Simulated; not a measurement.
# IGe2ReO4, r2SCAN: a self-consistent calculation at fixed positions

Program: an electronic-structure code (development build), plane waves with its own PAW datasets. The cell is a known structure type with other elements put in, then strained and with its atoms displaced. It was generated, and needn't be a real material.

## Input

Lengths are in Å, energies in eV and positions fractional. Keys for the starting density, mixing and convergence are left out.

```yaml
crystal:
  lattice:
    - [3.549796, 0.049164, -0.000245]
    - [0.049164, 3.559276, 0.003452]
    - [-0.0006, 0.008466, 8.819253]
  atoms:
    - { symbol: I, position: [0.005524, 0.021573, 0.509333] }
    - { symbol: Ge, position: [0.50453, 0.501802, 0.756968] }
    - { symbol: Ge, position: [0.543497, 0.475717, 0.262965] }
    - { symbol: Re, position: [0.019619, 0.000927, 0.99546] }
    - { symbol: O, position: [0.450983, 0.976798, 0.856347] }
    - { symbol: O, position: [0.024498, 0.485391, 0.84637] }
    - { symbol: O, position: [0.492935, 0.004261, 0.129169] }
    - { symbol: O, position: [0.035359, 0.457228, 0.138665] }
kpoints:
  mp_grid: { grid: [5, 5, 2], shift: [0.0, 0.0, 0.0] }
magnetization:
  spin_polarized: false
scf:
  occupations: { method: gaussian, width: 0.1735 }
  lower_state_search: "off"
hamiltonian:
  pseudopotentials: { kind: paw }
  xc: r2scan
basis:
  ecutwfc: 500
```

## Result

- Free energy: -29285.0995 eV per cell, -3660.6374 eV per atom (its zero depends on the PAW datasets)
- Energy extrapolated to zero smearing: -29285.0733 eV per cell
- Valence electrons: 84
- k-points at the start of the run: 26
- Spin: not polarised

Electrons near each atom are the smooth valence density's integral over a sphere (radii in Å: I 1.40, Ge 1.40, Re 1.40, O 0.95). The spheres may overlap, only waves up to 11 Å⁻¹ are summed, and the values aren't ionic charges.

| Atom | Electrons |
|---|---|
| I 1 | 15.13 |
| Ge 2 | 13.40 |
| Ge 3 | 12.82 |
| Re 4 | 13.77 |
| O 5 | 5.84 |
| O 6 | 5.79 |
| O 7 | 5.75 |
| O 8 | 5.74 |

Long-wave Fourier components of the smooth valence density, as its integral over the cell times exp(-iG·r), in electrons:

| h k l | d, Å | Re | Im |
|---|---|---|---|
| 0 0 1 | 8.819 | 12.0 | 2.01 |
| 0 0 2 | 4.410 | -2.76 | 1.45 |
| 0 1 0 | 3.558 | 0.32 | -4.24 |
| 1 0 0 | 3.549 | 0.50 | -1.97 |
| 0 1 1 | 3.302 | -3.64 | 1.48 |
| 0 1 -1 | 3.298 | 1.83 | 0.22 |
| 1 0 -1 | 3.292 | -5.26 | -3.76 |
| 1 0 1 | 3.292 | 1.18 | -2.32 |
| 0 0 3 | 2.940 | -15.9 | 0.00 |
| 0 1 2 | 2.772 | 34.3 | -2.82 |
| 0 1 -2 | 2.767 | 37.0 | 3.14 |
| 1 0 -2 | 2.765 | 33.1 | -0.50 |
| 1 0 2 | 2.764 | 33.8 | -5.95 |
| 1 1 0 | 2.548 | 17.1 | -5.55 |

This state isn't known to be the ground state.
